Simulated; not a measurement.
# CdGeAu, PBEsol: a self-consistent calculation at fixed positions

Program: an electronic-structure code (development build), plane waves with its own PAW datasets. The cell is a known structure type with other elements put in, then strained and with its atoms displaced. It was generated, and needn't be a real material.

## Input

Lengths are in Å, energies in eV and positions fractional. Keys for the starting density, mixing and convergence are left out.

```yaml
crystal:
  lattice:
    - [-0.003585, 3.045667, 3.042456]
    - [3.06453, -0.004534, 3.043404]
    - [3.058332, 3.040417, 0.001665]
  atoms:
    - { symbol: Cd, position: [0.496432, 0.508984, 0.500197] }
    - { symbol: Ge, position: [0.985749, 0.990135, 0.997847] }
    - { symbol: Au, position: [0.253084, 0.242514, 0.268134] }
kpoints:
  mp_grid: { grid: [5, 5, 5], shift: [0.0, 0.5, 0.5] }
magnetization:
  spin_polarized: false
scf:
  occupations: { method: gaussian, width: 0.0221 }
  lower_state_search: "off"
hamiltonian:
  pseudopotentials: { kind: paw }
  xc: pbesol
basis:
  ecutwfc: 420
```

## Result

- Free energy: -25444.5460 eV per cell, -8481.5153 eV per atom (its zero depends on the PAW datasets)
- Energy extrapolated to zero smearing: -25444.5457 eV per cell
- Valence electrons: 53
- k-points at the start of the run: 63
- Spin: not polarised

Electrons near each atom are the smooth valence density's integral over a sphere (radii in Å: Cd 1.40, Ge 1.40, Au 1.40). The spheres may overlap, only waves up to 11 Å⁻¹ are summed, and the values aren't ionic charges.

| Atom | Electrons |
|---|---|
| Cd 1 | 18.99 |
| Ge 2 | 12.91 |
| Au 3 | 18.20 |

Long-wave Fourier components of the smooth valence density, as its integral over the cell times exp(-iG·r), in electrons:

| h k l | d, Å | Re | Im |
|---|---|---|---|
| 0 1 0 | 3.526 | -3.69 | -11.7 |
| 1 0 0 | 3.525 | -4.62 | -12.6 |
| 1 1 1 | 3.520 | -3.30 | 15.4 |
| 0 0 1 | 3.517 | -5.83 | -13.0 |
| 0 1 1 | 3.063 | 11.4 | 0.74 |
| 1 0 1 | 3.045 | 11.5 | 2.86 |
| 1 1 0 | 3.042 | 11.3 | 0.67 |
| 1 -1 0 | 2.163 | 25.7 | 0.48 |
| 1 2 1 | 2.159 | 25.5 | 0.50 |
| 1 0 -1 | 2.158 | 25.6 | 1.57 |
| 1 1 2 | 2.156 | 25.4 | -0.57 |
| 2 1 1 | 2.152 | 25.3 | 0.98 |
| 0 1 -1 | 2.152 | 25.5 | 1.08 |
| 0 2 1 | 1.847 | -1.37 | 7.89 |

This state isn't known to be the ground state.
